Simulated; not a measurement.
# Sn4P3, r2SCAN: a self-consistent calculation at fixed positions

Program: an electronic-structure code (development build), plane waves with its own PAW datasets. The cell is a crystal's, with a point defect. It was generated, and needn't be a real material.

## Input

Lengths are in Å, energies in eV and positions fractional. Keys for the starting density, mixing and convergence are left out.

```yaml
crystal:
  lattice:
    - [0.650453, -3.968091, 0.011551]
    - [0.007759, 2.052331, -3.468078]
    - [12.066394, 0.067158, 0.012551]
  atoms:
    - { symbol: Sn, position: [0.913556, 0.946312, 0.002253] }
    - { symbol: P, position: [0.702977, 0.827467, 0.430804] }
    - { symbol: Sn, position: [0.31812, 0.117607, 0.58285] }
    - { symbol: Sn, position: [0.457186, 0.680037, 0.873425] }
    - { symbol: Sn, position: [0.493161, 0.19892, 0.147998] }
    - { symbol: P, position: [0.018959, 0.500982, 0.306715] }
    - { symbol: P, position: [0.872478, 0.338604, 0.699465] }
kpoints:
  mp_grid: { grid: [5, 5, 2], shift: [0.0, 0.5, 0.0] }
magnetization:
  spin_polarized: false
scf:
  occupations: { method: cold, width: 0.2225 }
  lower_state_search: "off"
hamiltonian:
  pseudopotentials: { kind: paw }
  xc: r2scan
basis:
  ecutwfc: 500
```

## Result

- Free energy: -26428.8662 eV per cell, -3775.5523 eV per atom (its zero depends on the PAW datasets)
- Energy extrapolated to zero smearing: -26428.8658 eV per cell
- Valence electrons: 71
- k-points at the start of the run: 26
- Spin: not polarised

Electrons near each atom are the smooth valence density's integral over a sphere (radii in Å: Sn 1.40, P 1.39). The spheres may overlap, only waves up to 11 Å⁻¹ are summed, and the values aren't ionic charges.

| Atom | Electrons |
|---|---|
| Sn 1 | 12.57 |
| P 2 | 4.14 |
| Sn 3 | 12.16 |
| Sn 4 | 12.32 |
| Sn 5 | 12.20 |
| P 6 | 4.12 |
| P 7 | 4.38 |

Long-wave Fourier components of the smooth valence density, as the integral over the cell of the density times exp(-iG·r), in electrons:

| h k l | d, Å | Re | Im |
|---|---|---|---|
| 0 0 1 | 11.862 | 11.8 | 3.39 |
| 0 0 2 | 5.931 | 10.7 | -6.91 |
| 0 0 3 | 3.954 | -2.70 | 9.90 |
| 1 -1 0 | 3.478 | 7.88 | -4.19 |
| 0 1 0 | 3.462 | 11.9 | -3.45 |
| 1 0 1 | 3.452 | 3.47 | 6.40 |
| 1 -1 1 | 3.421 | -2.46 | 12.3 |
| 0 1 1 | 3.414 | -4.94 | 6.33 |
| 1 0 0 | 3.413 | -10.5 | -2.84 |
| 1 -1 -1 | 3.260 | 14.2 | 4.96 |
| 0 1 -1 | 3.240 | 8.69 | 8.72 |
| 1 0 2 | 3.224 | 0.16 | 3.67 |
| 1 0 -1 | 3.131 | -5.38 | 8.36 |
| 0 1 2 | 3.125 | -9.06 | -7.21 |

This state isn't known to be the ground state.
